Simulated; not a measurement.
# Ir2PFeInCo2, a composed functional: a self-consistent calculation at fixed positions

Program: an electronic-structure code (development build), plane waves with its own PAW datasets. The cell is a stack of two films. It was generated, and needn't be a real material.

## Input

Lengths are in Å, energies in eV and positions fractional. Keys for the starting density, mixing and convergence are left out.

```yaml
crystal:
  lattice:
    - [3.944106, -0.10485, 0.111975]
    - [1.88125, 3.554076, 0.114938]
    - [0.188777, 0.114757, 6.736724]
  atoms:
    - { symbol: Ir, position: [0.987147, 0.964855, 0.107397] }
    - { symbol: Ir, position: [0.677308, 0.654861, 0.29248] }
    - { symbol: P, position: [0.012488, 0.039145, 0.400021] }
    - { symbol: Fe, position: [0.747537, 0.082448, 0.807499] }
    - { symbol: In, position: [0.052217, 0.374037, 0.592185] }
    - { symbol: Co, position: [0.038682, 0.453719, 0.934577] }
    - { symbol: Co, position: [0.383063, 0.784521, 0.692199] }
kpoints:
  mp_grid: { grid: [5, 5, 3], shift: [0.0, 0.5, 0.0] }
magnetization:
  spin_polarized: false
scf:
  occupations: { method: fermi_dirac, width: 0.1256 }
  lower_state_search: "off"
hamiltonian:
  pseudopotentials: { kind: paw }
  xc: { exchange: slater, correlation: pbe }
basis:
  ecutwfc: 420
```

## Result

- Free energy: -43712.2882 eV per cell, -6244.6126 eV per atom (its zero depends on the PAW datasets)
- Energy extrapolated to zero smearing: -43711.9994 eV per cell
- Valence electrons: 102
- k-points at the start of the run: 38
- Spin: not polarised

Electrons near each atom are the smooth valence density's integral over a sphere (radii in Å: Ir 1.40, P 1.39, Fe 1.40, In 1.40, Co 1.39). The spheres may overlap, only waves up to 11 Å⁻¹ are summed, and the values aren't ionic charges.

| Atom | Electrons |
|---|---|
| Ir 1 | 16.73 |
| Ir 2 | 16.32 |
| P 3 | 6.30 |
| Fe 4 | 16.31 |
| In 5 | 12.72 |
| Co 6 | 17.21 |
| Co 7 | 17.15 |

Long-wave Fourier components of the smooth valence density, as its integral over the cell times exp(-iG·r), in electrons:

| h k l | d, Å | Re | Im |
|---|---|---|---|
| 0 0 1 | 6.726 | 9.18 | 14.9 |
| 0 1 0 | 3.601 | 1.71 | 8.50 |
| 1 0 0 | 3.533 | 19.6 | 8.27 |
| 1 1 0 | 3.379 | -1.13 | -12.3 |
| 0 0 2 | 3.363 | -13.1 | -1.73 |
| 0 1 1 | 3.223 | 11.7 | -2.95 |
| 1 0 1 | 3.173 | 25.5 | 1.62 |
| 0 1 -1 | 3.129 | -3.70 | -7.77 |
| 1 1 1 | 3.103 | -2.60 | 15.2 |
| 1 0 -1 | 3.085 | 7.12 | 7.88 |
| 1 1 -1 | 2.942 | 4.81 | 14.3 |
| 0 1 2 | 2.503 | -4.17 | -22.5 |
| 1 0 2 | 2.479 | 6.46 | -10.9 |
| 1 1 2 | 2.466 | -20.6 | -6.64 |

This state isn't known to be the ground state.
